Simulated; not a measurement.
# CuAl17N18, r2SCAN: a self-consistent calculation at fixed positions

Program: an electronic-structure code (development build), plane waves with its own PAW datasets. The cell is a crystal's, with a point defect. It was generated, and needn't be a real material.

## Input

Lengths are in Å, energies in eV and positions fractional. Keys for the starting density, mixing and convergence are left out.

```yaml
crystal:
  lattice:
    - [9.29654331, 0.0, 0.0]
    - [-4.64827165, 8.05104267, 0.0]
    - [0.0, 0.0, 5.00463915]
  atoms:
    - { symbol: Cu, position: [0.111111111, 0.888888889, 0.0], spin: 2.0 }
    - { symbol: Al, position: [0.111111111, 0.222222222, 0.0] }
    - { symbol: Al, position: [0.111111111, 0.555555556, 0.0] }
    - { symbol: Al, position: [0.444444444, 0.888888889, 0.0] }
    - { symbol: Al, position: [0.444444444, 0.222222222, 0.0] }
    - { symbol: Al, position: [0.444444444, 0.555555556, 0.0] }
    - { symbol: Al, position: [0.777777778, 0.888888889, 0.0] }
    - { symbol: Al, position: [0.777777778, 0.222222222, 0.0] }
    - { symbol: Al, position: [0.777777778, 0.555555556, 0.0] }
    - { symbol: Al, position: [0.222222222, 0.777777778, 0.5] }
    - { symbol: Al, position: [0.222222222, 0.111111111, 0.5] }
    - { symbol: Al, position: [0.222222222, 0.444444444, 0.5] }
    - { symbol: Al, position: [0.555555556, 0.777777778, 0.5] }
    - { symbol: Al, position: [0.555555556, 0.111111111, 0.5] }
    - { symbol: Al, position: [0.555555556, 0.444444444, 0.5] }
    - { symbol: Al, position: [0.888888889, 0.777777778, 0.5] }
    - { symbol: Al, position: [0.888888889, 0.111111111, 0.5] }
    - { symbol: Al, position: [0.888888889, 0.444444444, 0.5] }
    - { symbol: "N", position: [0.111111111, 0.888888889, 0.379] }
    - { symbol: "N", position: [0.111111111, 0.222222222, 0.379] }
    - { symbol: "N", position: [0.111111111, 0.555555556, 0.379] }
    - { symbol: "N", position: [0.444444444, 0.888888889, 0.379] }
    - { symbol: "N", position: [0.444444444, 0.222222222, 0.379] }
    - { symbol: "N", position: [0.444444444, 0.555555556, 0.379] }
    - { symbol: "N", position: [0.777777778, 0.888888889, 0.379] }
    - { symbol: "N", position: [0.777777778, 0.222222222, 0.379] }
    - { symbol: "N", position: [0.777777778, 0.555555556, 0.379] }
    - { symbol: "N", position: [0.222222222, 0.777777778, 0.879] }
    - { symbol: "N", position: [0.222222222, 0.111111111, 0.879] }
    - { symbol: "N", position: [0.222222222, 0.444444444, 0.879] }
    - { symbol: "N", position: [0.555555556, 0.777777778, 0.879] }
    - { symbol: "N", position: [0.555555556, 0.111111111, 0.879] }
    - { symbol: "N", position: [0.555555556, 0.444444444, 0.879] }
    - { symbol: "N", position: [0.888888889, 0.777777778, 0.879] }
    - { symbol: "N", position: [0.888888889, 0.111111111, 0.879] }
    - { symbol: "N", position: [0.888888889, 0.444444444, 0.879] }
kpoints:
  mp_grid: { grid: [3, 3, 4], shift: [0.0, 0.0, 0.5] }
magnetization:
  spin_polarized: true
scf:
  occupations: { method: fermi_dirac, width: 0.014 }
hamiltonian:
  pseudopotentials: { kind: paw }
  xc: r2scan
basis:
  ecutwfc: 500
```

## Result

- Free energy: -22796.9004 eV per cell, -633.2472 eV per atom (its zero depends on the PAW datasets)
- Energy extrapolated to zero smearing: -22796.8998 eV per cell
- Valence electrons: 160
- k-points at the start of the run: 8
- Spin: collinear
- Total spin moment of the cell: about 2.0 μB

Electrons near each atom are the smooth valence density's integral over a sphere (radii in Å: Cu 1.40, Al 1.40, N 1.02). The spheres may overlap, only waves up to 11 Å⁻¹ are summed, and the values aren't ionic charges. The spin moments are the program's own, from other spheres that don't overlap.

| Atom | Electrons | Spin moment, μB |
|---|---|---|
| Cu 1 | 19.60 | 0.78 |
| Al 2 | 3.45 | 0.00 |
| Al 3 | 3.45 | 0.00 |
| Al 4 | 3.45 | 0.00 |
| Al 5 | 3.45 | 0.00 |
| Al 6 | 3.44 | 0.00 |
| Al 7 | 3.45 | 0.00 |
| Al 8 | 3.44 | 0.00 |
| Al 9 | 3.45 | 0.00 |
| Al 10 | 3.45 | 0.00 |
| Al 11 | 3.45 | 0.00 |
| Al 12 | 3.46 | 0.00 |
| Al 13 | 3.46 | 0.00 |
| Al 14 | 3.44 | 0.00 |
| Al 15 | 3.46 | 0.00 |
| Al 16 | 3.45 | 0.00 |
| Al 17 | 3.44 | 0.00 |
| Al 18 | 3.44 | 0.00 |
| N 19 | 5.14 | 0.24 |
| N 20 | 5.22 | 0.01 |
| N 21 | 5.22 | 0.01 |
| N 22 | 5.22 | 0.01 |
| N 23 | 5.22 | 0.01 |
| N 24 | 5.22 | 0.00 |
| N 25 | 5.22 | 0.01 |
| N 26 | 5.22 | 0.00 |
| N 27 | 5.22 | 0.01 |
| N 28 | 5.16 | 0.19 |
| N 29 | 5.16 | 0.19 |
| N 30 | 5.22 | 0.02 |
| N 31 | 5.22 | 0.02 |
| N 32 | 5.22 | 0.00 |
| N 33 | 5.21 | 0.02 |
| N 34 | 5.16 | 0.19 |
| N 35 | 5.22 | 0.00 |
| N 36 | 5.22 | 0.00 |

Long-wave Fourier components of the smooth valence density, as its integral over the cell times exp(-iG·r), in electrons:

| h k l | d, Å | Re | Im |
|---|---|---|---|
| 0 1 0 | 8.051 | 12.1 | 10.1 |
| 1 0 0 | 8.051 | 12.1 | -10.1 |
| 1 -1 0 | 8.051 | 2.73 | -15.5 |
| 0 0 1 | 5.005 | 15.3 | -0.03 |
| 1 1 0 | 4.648 | 15.2 | 0.00 |
| 1 -2 0 | 4.648 | -7.59 | -13.1 |
| 2 -1 0 | 4.648 | -7.59 | -13.1 |
| 0 1 1 | 4.250 | 11.5 | 9.66 |
| 0 1 -1 | 4.250 | 11.5 | 9.67 |
| 1 0 1 | 4.250 | 11.5 | -9.67 |
| 1 0 -1 | 4.250 | 11.5 | -9.66 |
| 1 -1 1 | 4.250 | 2.59 | -14.8 |
| 1 -1 -1 | 4.250 | 2.61 | -14.8 |
| 0 2 0 | 4.026 | 2.63 | 14.6 |

This state isn't known to be the ground state.
